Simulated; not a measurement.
# Rb2NaCrF6, PBE +U: a self-consistent calculation at fixed positions

Program: an electronic-structure code (development build), plane waves with its own PAW datasets. The cell is strained, with displaced atoms. It was generated, and needn't be a real material.

## Input

Lengths are in Å, energies in eV and positions fractional. Keys for the starting density, mixing and convergence are left out.

```yaml
crystal:
  lattice:
    - [0.026539, 4.323311, 4.334051]
    - [4.302051, 0.012552, 4.348039]
    - [4.241399, 4.276646, 0.073204]
  atoms:
    - { symbol: Rb, position: [0.198932, 0.327189, 0.239803] }
    - { symbol: Rb, position: [0.701961, 0.775252, 0.709105] }
    - { symbol: Na, position: [0.457222, 0.541368, 0.506329] }
    - { symbol: Cr, position: [0.011544, 0.940537, 0.002344] }
    - { symbol: F, position: [0.786974, 0.22222, 0.213114] }
    - { symbol: F, position: [0.252464, 0.710841, 0.252409] }
    - { symbol: F, position: [0.280497, 0.741075, 0.770584] }
    - { symbol: F, position: [0.748374, 0.234777, 0.786496] }
    - { symbol: F, position: [0.22856, 0.18441, 0.811409] }
    - { symbol: F, position: [0.735184, 0.784785, 0.277393] }
kpoints:
  mp_grid: { grid: [4, 4, 4], shift: [0.0, 0.0, 0.0] }
magnetization:
  spin_polarized: true
scf:
  occupations: { method: fermi_dirac }
hamiltonian:
  pseudopotentials: { kind: paw }
  xc: pbe
  hubbard:
    projectors: all-electron-ortho-atomic
    sites: [{ species: Cr, l: d, u_eff: 2.5 }]
basis:
  ecutwfc: 420
```

## Result

- Free energy: -16257.2886 eV per cell, -1625.7289 eV per atom (its zero depends on the PAW datasets)
- Energy extrapolated to zero smearing: -16257.2886 eV per cell
- Valence electrons: 83
- k-points at the start of the run: 36
- Spin: collinear
- Total spin moment of the cell: about 3.0 μB

Electrons near each atom are the smooth valence density's integral over a sphere (radii in Å: Rb 1.40, Na 1.40, Cr 1.40, F 0.96). The spheres may overlap, only waves up to 11 Å⁻¹ are summed, and the values aren't ionic charges. The spin moments are the program's own, from other spheres that don't overlap.

| Atom | Electrons | Spin moment, μB |
|---|---|---|
| Rb 1 | 7.50 | 0.00 |
| Rb 2 | 7.52 | 0.00 |
| Na 3 | 8.64 | 0.00 |
| Cr 4 | 13.61 | 2.36 |
| F 5 | 6.67 | -0.02 |
| F 6 | 6.71 | -0.01 |
| F 7 | 6.78 | 0.02 |
| F 8 | 6.67 | -0.01 |
| F 9 | 6.69 | 0.00 |
| F 10 | 6.74 | 0.02 |

Eigenvalues of the Hubbard occupation matrices (spin up; spin down):

- Cr 4 3d: 0.26 0.28 0.98 0.98 0.98; 0.07 0.08 0.10 0.18 0.20

Long-wave Fourier components of the smooth valence density, as the integral over the cell of the density times exp(-iG·r), in electrons:

| h k l | d, Å | Re | Im |
|---|---|---|---|
| 1 1 1 | 4.991 | 14.5 | 3.58 |
| 0 1 0 | 4.972 | 5.05 | 7.03 |
| 1 0 0 | 4.950 | 4.45 | -2.80 |
| 0 0 1 | 4.879 | 7.56 | -0.53 |
| 1 1 0 | 4.303 | 19.6 | 1.81 |
| 1 0 1 | 4.293 | 19.9 | -7.14 |
| 0 1 1 | 4.258 | 18.6 | -0.23 |
| 2 1 1 | 3.061 | 11.8 | 3.51 |
| 1 2 1 | 3.058 | 11.8 | 3.71 |
| 1 -1 0 | 3.036 | 10.1 | 10.0 |
| 0 1 -1 | 3.018 | 13.5 | -8.11 |
| 1 1 2 | 3.011 | 12.6 | 1.44 |
| 1 0 -1 | 2.996 | 14.0 | 2.67 |
| 2 2 1 | 2.615 | -2.54 | 3.81 |

This state isn't known to be the ground state.
